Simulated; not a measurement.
# AgF2O, PBE0: a self-consistent calculation at fixed positions

Program: an electronic-structure code (development build), plane waves with its own PAW datasets. The system is an isolated atom, molecule or cluster in a periodic box.

## Input

Lengths are in Å, energies in eV and positions fractional. Keys for the starting density, mixing and convergence are left out.

```yaml
crystal:
  lattice:
    - [14.178933, 0.0, 0.0]
    - [0.0, 14.178933, 0.0]
    - [0.0, 0.0, 14.178933]
  atoms:
    - { symbol: Ag, position: [0.5, 0.5, 0.5] }
    - { symbol: F, position: [0.645925699, 0.5, 0.5] }
    - { symbol: F, position: [0.42703715, 0.626375363, 0.5] }
    - { symbol: O, position: [0.429687118, 0.378214516, 0.5] }
kpoints:
  mp_grid: { grid: [1, 1, 1], shift: [0, 0, 0] }
magnetization:
  spin_polarized: true
scf:
  occupations: { method: fermi_dirac, width: 0.0314 }
hamiltonian:
  pseudopotentials: { kind: paw }
  xc: pbe0
basis:
  ecutwfc: 420
```

## Result

- Free energy: -9767.4588 eV per cell, -2441.8647 eV per atom (its zero depends on the PAW datasets)
- Valence electrons: 39
- k-points at the start of the run: 1
- Spin: collinear
- Total spin moment of the cell: about 3.0 μB

Electrons near each atom are the smooth valence density's integral over a sphere (radii in Å: Ag 1.40, F 0.96, O 0.95). The spheres may overlap, only waves up to 11 Å⁻¹ are summed, and the values aren't ionic charges. The spin moments are the program's own, from other spheres that don't overlap.

| Atom | Electrons | Spin moment, μB |
|---|---|---|
| Ag 1 | 17.93 | 0.64 |
| F 2 | 6.57 | 0.36 |
| F 3 | 6.57 | 0.35 |
| O 4 | 5.19 | 1.46 |

Long-wave Fourier components of the smooth valence density, as its integral over the cell times exp(-iG·r), in electrons:

| h k l | d, Å | Re | Im |
|---|---|---|---|
| 0 0 1 | 14.179 | -38.4 | 0.00 |
| 0 1 0 | 14.179 | -34.5 | 1.03 |
| 1 0 0 | 14.179 | -34.2 | -0.01 |
| 0 1 1 | 10.026 | 34.0 | -1.02 |
| 0 1 -1 | 10.026 | 34.0 | -1.02 |
| 1 0 1 | 10.026 | 33.6 | 0.01 |
| 1 0 -1 | 10.026 | 33.6 | 0.01 |
| 1 1 0 | 10.026 | 30.8 | -2.53 |
| 1 -1 0 | 10.026 | 29.7 | -0.75 |
| 1 1 1 | 8.186 | -30.2 | 2.49 |
| 1 1 -1 | 8.186 | -30.2 | 2.49 |
| 1 -1 1 | 8.186 | -29.2 | 0.73 |
| 1 -1 -1 | 8.186 | -29.2 | 0.73 |
| 0 0 2 | 7.090 | 36.5 | 0.00 |

This state isn't known to be the ground state.
